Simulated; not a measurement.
# Ba2Na2O6B2, r2SCAN: a self-consistent calculation at fixed positions

Program: an electronic-structure code (development build), plane waves with its own PAW datasets. The cell matches entry 2003991 of the Crystallography Open Database, at 0.989 times its volume per atom.

## Input

Lengths are in Å, energies in eV and positions fractional. Keys for the starting density, mixing and convergence are left out.

```yaml
crystal:
  lattice:
    - [4.762092, 2.767801, 0.0]
    - [4.762092, -2.767801, 0.0]
    - [0.946969, 0.0, -6.08193]
  atoms:
    - { symbol: Ba, position: [0.6666, 0.6666, 0.2564] }
    - { symbol: Ba, position: [0.3334, 0.3334, 0.7436] }
    - { symbol: Na, position: [0.0, 0.0, 0.0] }
    - { symbol: Na, position: [0.0, 0.0, 0.5] }
    - { symbol: O, position: [0.7977, 0.7977, 0.822] }
    - { symbol: O, position: [0.2023, 0.2023, 0.178] }
    - { symbol: O, position: [0.8153, 0.3893, 0.709] }
    - { symbol: O, position: [0.6107, 0.1847, 0.291] }
    - { symbol: O, position: [0.1847, 0.6107, 0.291] }
    - { symbol: O, position: [0.3893, 0.8153, 0.709] }
    - { symbol: B, position: [0.668, 0.668, 0.743] }
    - { symbol: B, position: [0.332, 0.332, 0.257] }
kpoints:
  mp_grid: { grid: [4, 4, 3], shift: [0.0, 0.0, 0.5] }
magnetization:
  spin_polarized: false
scf:
  occupations: { method: fermi_dirac }
  lower_state_search: "off"
hamiltonian:
  pseudopotentials: { kind: paw }
  xc: r2scan
basis:
  ecutwfc: 500
```

## Result

- Free energy: -18648.0037 eV per cell, -1554.0003 eV per atom (its zero depends on the PAW datasets)
- Energy extrapolated to zero smearing: -18648.0037 eV per cell
- Valence electrons: 80
- k-points at the start of the run: 17
- Spin: not polarised

Electrons near each atom are the smooth valence density's integral over a sphere (radii in Å: Ba 1.40, Na 1.40, O 0.95, B 1.15). The spheres may overlap, only waves up to 11 Å⁻¹ are summed, and the values aren't ionic charges.

| Atom | Electrons |
|---|---|
| Ba 1 | 7.39 |
| Ba 2 | 7.39 |
| Na 3 | 8.38 |
| Na 4 | 8.43 |
| O 5 | 5.87 |
| O 6 | 5.87 |
| O 7 | 5.90 |
| O 8 | 5.90 |
| O 9 | 5.90 |
| O 10 | 5.90 |
| B 11 | 5.45 |
| B 12 | 5.45 |

Long-wave Fourier components of the smooth valence density, as the integral over the cell of the density times exp(-iG·r), in electrons:

| h k l | d, Å | Re | Im |
|---|---|---|---|
| 0 0 1 | 6.082 | -1.65 | 0.00 |
| 0 1 0 | 4.771 | 6.56 | 0.00 |
| 1 0 0 | 4.771 | 6.56 | 0.00 |
| 1 1 0 | 4.705 | 4.39 | 0.00 |
| 1 1 1 | 4.034 | 2.84 | 0.00 |
| 0 1 1 | 3.905 | -3.13 | 0.00 |
| 1 0 1 | 3.905 | -3.13 | 0.00 |
| 0 1 -1 | 3.619 | 8.59 | 0.00 |
| 1 0 -1 | 3.619 | 8.59 | 0.00 |
| 1 1 -1 | 3.472 | -13.2 | 0.00 |
| 0 0 2 | 3.041 | -18.1 | 0.00 |
| 1 -1 0 | 2.768 | 13.8 | 0.00 |
| 1 1 2 | 2.755 | 5.15 | 0.00 |
| 1 2 0 | 2.729 | 15.0 | 0.00 |

This state isn't known to be the ground state.
